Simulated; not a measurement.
# Se4VSn2, PBE: a self-consistent calculation at fixed positions

Program: an electronic-structure code (development build), plane waves with its own PAW datasets. The cell is a known structure type with other elements put in, at an estimated volume. It was generated, and needn't be a real material.

## Input

Lengths are in Å, energies in eV and positions fractional. Keys for the starting density, mixing and convergence are left out.

```yaml
crystal:
  lattice:
    - [0.0, 3.535039, 0.0]
    - [6.498747, 0.0, 0.0]
    - [-2.925769, 1.767519, -6.365997]
  atoms:
    - { symbol: Se, position: [0.3675, 0.9726, 0.265] }
    - { symbol: Se, position: [0.6325, 0.0274, 0.735] }
    - { symbol: V, position: [0.0, 0.0, 0.0] }
    - { symbol: Se, position: [0.8938, 0.4493, 0.2124] }
    - { symbol: Se, position: [0.1062, 0.5507, 0.7876] }
    - { symbol: Sn, position: [0.2561, 0.6904, 0.4878] }
    - { symbol: Sn, position: [0.7439, 0.3096, 0.5122] }
kpoints:
  mp_grid: { grid: [5, 3, 3], shift: [0.5, 0.5, 0.0] }
magnetization:
  spin_polarized: false
scf:
  occupations: { method: cold, width: 0.0139 }
  lower_state_search: "off"
hamiltonian:
  pseudopotentials: { kind: paw }
  xc: pbe
basis:
  ecutwfc: 420
```

## Result

- Free energy: -36837.1531 eV per cell, -5262.4504 eV per atom (its zero depends on the PAW datasets)
- Energy extrapolated to zero smearing: -36837.1530 eV per cell
- Valence electrons: 105
- k-points at the start of the run: 23
- Spin: not polarised

Electrons near each atom are the smooth valence density's integral over a sphere (radii in Å: Se 1.40, V 1.40, Sn 1.40). The spheres may overlap, only waves up to 11 Å⁻¹ are summed, and the values aren't ionic charges.

| Atom | Electrons |
|---|---|
| Se 1 | 15.11 |
| Se 2 | 15.11 |
| V 3 | 12.00 |
| Se 4 | 15.17 |
| Se 5 | 15.17 |
| Sn 6 | 12.43 |
| Sn 7 | 12.43 |

Long-wave Fourier components of the smooth valence density, as its integral over the cell times exp(-iG·r), in electrons:

| h k l | d, Å | Re | Im |
|---|---|---|---|
| 0 0 1 | 6.366 | -8.41 | 0.00 |
| 0 1 0 | 5.905 | 3.76 | 0.00 |
| 0 1 -1 | 5.667 | 12.9 | 0.00 |
| 0 1 1 | 3.638 | 6.64 | 0.00 |
| 0 1 -2 | 3.472 | 6.36 | 0.00 |
| 1 0 0 | 3.406 | 10.9 | 0.00 |
| 1 0 1 | 3.406 | 10.9 | 0.00 |
| 0 2 -1 | 3.245 | 3.67 | 0.00 |
| 0 0 2 | 3.183 | -16.9 | 0.00 |
| 1 1 0 | 3.104 | 0.10 | 0.00 |
| 1 -1 1 | 3.104 | 0.10 | 0.00 |
| 0 2 0 | 2.953 | 34.0 | 0.00 |
| 0 2 -2 | 2.834 | -43.6 | 0.00 |
| 1 1 1 | 2.817 | -42.2 | 0.00 |

This state isn't known to be the ground state.
